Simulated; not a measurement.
# Y2C2Br2, PBE: a self-consistent calculation at fixed positions

Program: an electronic-structure code (development build), plane waves with its own PAW datasets. The cell is a known structure type with other elements put in, at an estimated volume. It was generated, and needn't be a real material.

## Input

Lengths are in Å, energies in eV and positions fractional. Keys for the starting density, mixing and convergence are left out.

```yaml
crystal:
  lattice:
    - [0.0, 3.647512, 0.0]
    - [3.384279, -1.823756, 0.0]
    - [0.510699, 0.0, -9.810278]
  atoms:
    - { symbol: "Y", position: [0.147, 0.294, 0.864] }
    - { symbol: "Y", position: [0.853, 0.706, 0.136] }
    - { symbol: C, position: [0.42366, 0.84732, 0.9694] }
    - { symbol: C, position: [0.57634, 0.15268, 0.0306] }
    - { symbol: Br, position: [0.1707, 0.3414, 0.3324] }
    - { symbol: Br, position: [0.8293, 0.6586, 0.6676] }
kpoints:
  mp_grid: { grid: [6, 5, 2], shift: [0.5, 0.5, 0.5] }
magnetization:
  spin_polarized: false
scf:
  occupations: { method: fermi_dirac, width: 0.0763 }
  lower_state_search: "off"
hamiltonian:
  pseudopotentials: { kind: paw }
  xc: pbe
basis:
  ecutwfc: 420
```

## Result

- Free energy: -13771.2757 eV per cell, -2295.2126 eV per atom (its zero depends on the PAW datasets)
- Energy extrapolated to zero smearing: -13771.2587 eV per cell
- Valence electrons: 44
- k-points at the start of the run: 30
- Spin: not polarised

Electrons near each atom are the smooth valence density's integral over a sphere (radii in Å: Y 1.40, C 1.06, Br 1.40). The spheres may overlap, only waves up to 11 Å⁻¹ are summed, and the values aren't ionic charges.

| Atom | Electrons |
|---|---|
| Y 1 | 9.14 |
| Y 2 | 9.14 |
| C 3 | 4.60 |
| C 4 | 4.60 |
| Br 5 | 6.14 |
| Br 6 | 6.14 |

Long-wave Fourier components of the smooth valence density, as its integral over the cell times exp(-iG·r), in electrons:

| h k l | d, Å | Re | Im |
|---|---|---|---|
| 0 0 1 | 9.810 | 14.3 | 0.00 |
| 0 0 2 | 4.905 | -1.06 | 0.00 |
| 0 1 0 | 3.380 | -4.16 | 0.00 |
| 0 0 3 | 3.270 | 1.41 | 0.00 |
| 0 1 1 | 3.248 | 5.03 | 0.00 |
| 1 0 0 | 3.210 | 5.36 | 0.00 |
| 1 -1 0 | 3.210 | 5.36 | 0.00 |
| 0 1 -1 | 3.145 | -0.22 | 0.00 |
| 1 0 1 | 3.073 | 1.00 | 0.00 |
| 1 -1 -1 | 3.073 | 1.01 | 0.00 |
| 1 0 -1 | 3.029 | -3.76 | 0.00 |
| 1 -1 1 | 3.029 | -3.77 | 0.00 |
| 0 1 2 | 2.853 | 15.8 | 0.00 |
| 0 1 -2 | 2.718 | -6.93 | 0.00 |

This state isn't known to be the ground state.
